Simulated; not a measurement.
# K2OsBr6, PBE: a self-consistent calculation at fixed positions

Program: an electronic-structure code (development build), plane waves with its own PAW datasets. The cell is strained, with displaced atoms. It was generated, and needn't be a real material.

## Input

Lengths are in Å, energies in eV and positions fractional. Keys for the starting density, mixing and convergence are left out.

```yaml
crystal:
  lattice:
    - [-0.020097, 5.127004, 5.189931]
    - [5.123575, -0.039431, 5.209266]
    - [5.081927, 5.10469, 0.002217]
  atoms:
    - { symbol: K, position: [0.249158, 0.227697, 0.258646] }
    - { symbol: K, position: [0.753433, 0.742279, 0.744093] }
    - { symbol: Os, position: [0.004239, 0.003886, 0.996538] }
    - { symbol: Br, position: [0.758421, 0.264556, 0.22784] }
    - { symbol: Br, position: [0.237003, 0.76126, 0.265642] }
    - { symbol: Br, position: [0.241321, 0.77607, 0.745723] }
    - { symbol: Br, position: [0.744783, 0.264762, 0.740702] }
    - { symbol: Br, position: [0.224194, 0.247752, 0.754733] }
    - { symbol: Br, position: [0.76343, 0.744813, 0.252072] }
kpoints:
  mp_grid: { grid: [3, 3, 3], shift: [0.5, 0.0, 0.5] }
magnetization:
  spin_polarized: false
scf:
  occupations: { method: fermi_dirac }
  lower_state_search: "off"
hamiltonian:
  pseudopotentials: { kind: paw }
  xc: pbe
basis:
  ecutwfc: 420
```

## Result

- Free energy: -31166.7872 eV per cell, -3462.9764 eV per atom (its zero depends on the PAW datasets)
- Energy extrapolated to zero smearing: -31166.6482 eV per cell
- Valence electrons: 76
- k-points at the start of the run: 14
- Spin: not polarised

Electrons near each atom are the smooth valence density's integral over a sphere (radii in Å: K 1.40, Os 1.40, Br 1.40). The spheres may overlap, only waves up to 11 Å⁻¹ are summed, and the values aren't ionic charges.

| Atom | Electrons |
|---|---|
| K 1 | 7.79 |
| K 2 | 7.79 |
| Os 3 | 14.65 |
| Br 4 | 6.09 |
| Br 5 | 6.06 |
| Br 6 | 6.13 |
| Br 7 | 6.05 |
| Br 8 | 6.15 |
| Br 9 | 6.06 |

Long-wave Fourier components of the smooth valence density, as its integral over the cell times exp(-iG·r), in electrons:

| h k l | d, Å | Re | Im |
|---|---|---|---|
| 0 1 0 | 5.984 | 14.4 | -0.33 |
| 1 0 0 | 5.954 | 16.0 | -0.23 |
| 1 1 1 | 5.923 | 14.5 | -0.34 |
| 0 0 1 | 5.919 | 12.7 | 0.34 |
| 1 1 0 | 5.198 | 9.33 | -4.11 |
| 1 0 1 | 5.135 | 9.07 | 0.83 |
| 0 1 1 | 5.112 | 9.22 | -1.81 |
| 0 1 -1 | 3.659 | 14.2 | -0.74 |
| 1 2 1 | 3.653 | 14.4 | 1.31 |
| 2 1 1 | 3.647 | 14.7 | -0.81 |
| 1 -1 0 | 3.645 | 14.5 | -3.19 |
| 1 0 -1 | 3.638 | 14.5 | 0.24 |
| 1 1 2 | 3.602 | 14.4 | 1.06 |
| 1 2 0 | 3.136 | 7.50 | -1.01 |

This state isn't known to be the ground state.
